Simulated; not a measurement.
# Ca2Ir2O6, r2SCAN: a self-consistent calculation at fixed positions

Program: an electronic-structure code (development build), plane waves with its own PAW datasets. The cell is a slab in vacuum. It was generated, and needn't be a real material.

## Input

Lengths are in Å, energies in eV and positions fractional. Keys for the starting density, mixing and convergence are left out.

```yaml
crystal:
  lattice:
    - [3.068529, 0.0, 0.0]
    - [0.084473, -7.399526, 0.0]
    - [0.0, 0.0, 20.97741701]
  atoms:
    - { symbol: Ca, position: [0.293539, 0.764116, 0.40874757] }
    - { symbol: Ca, position: [0.799864, 0.233415, 0.40519765] }
    - { symbol: Ir, position: [0.324815, 0.985634, 0.5279244] }
    - { symbol: Ir, position: [0.363122, 0.498193, 0.52898893] }
    - { symbol: O, position: [0.223967, 0.738786, 0.56115843] }
    - { symbol: O, position: [0.259862, 0.248866, 0.49176756] }
    - { symbol: O, position: [0.771943, 0.928227, 0.46189747] }
    - { symbol: O, position: [0.735606, 0.455463, 0.59330561] }
    - { symbol: O, position: [0.788041, 0.049965, 0.59480235] }
    - { symbol: O, position: [0.826919, 0.538189, 0.46990116] }
kpoints:
  mp_grid: { grid: [6, 3, 1], shift: [0.5, 0.0, 0.0] }
magnetization:
  spin_polarized: false
scf:
  occupations: { method: fermi_dirac }
  lower_state_search: "off"
hamiltonian:
  pseudopotentials: { kind: paw }
  xc: r2scan
efield:
  axis: 3
  dipole_correction: true
basis:
  ecutwfc: 500
```

## Result

- Free energy: -30944.7622 eV per cell, -3094.4762 eV per atom (its zero depends on the PAW datasets)
- Energy extrapolated to zero smearing: -30944.6473 eV per cell
- Valence electrons: 90
- k-points at the start of the run: 9
- Spin: not polarised

Electrons near each atom are the smooth valence density's integral over a sphere (radii in Å: Ca 1.40, Ir 1.40, O 0.95). The spheres may overlap, only waves up to 11 Å⁻¹ are summed, and the values aren't ionic charges.

| Atom | Electrons |
|---|---|
| Ca 1 | 8.56 |
| Ca 2 | 8.47 |
| Ir 3 | 16.06 |
| Ir 4 | 16.64 |
| O 5 | 5.62 |
| O 6 | 5.71 |
| O 7 | 5.75 |
| O 8 | 5.58 |
| O 9 | 5.42 |
| O 10 | 5.76 |

Long-wave Fourier components of the smooth valence density, as its integral over the cell times exp(-iG·r), in electrons:

| h k l | d, Å | Re | Im |
|---|---|---|---|
| 0 0 1 | 20.977 | -82.4 | 1.31 |
| 0 0 2 | 10.489 | 62.6 | -3.76 |
| 0 1 0 | 7.399 | 0.89 | 1.71 |
| 0 0 3 | 6.992 | -37.7 | 7.15 |
| 0 1 1 | 6.978 | -0.62 | -3.18 |
| 0 1 -1 | 6.978 | -0.49 | -0.51 |
| 0 1 2 | 6.046 | 0.05 | 4.27 |
| 0 1 -2 | 6.046 | -0.58 | -0.21 |
| 0 0 4 | 5.244 | 15.2 | -10.3 |
| 0 1 3 | 5.082 | 0.34 | -4.28 |
| 0 1 -3 | 5.082 | 2.03 | 0.72 |
| 0 1 4 | 4.279 | -0.23 | 2.76 |
| 0 1 -4 | 4.279 | -3.40 | -1.48 |
| 0 0 5 | 4.196 | -0.22 | 12.3 |

This state isn't known to be the ground state.
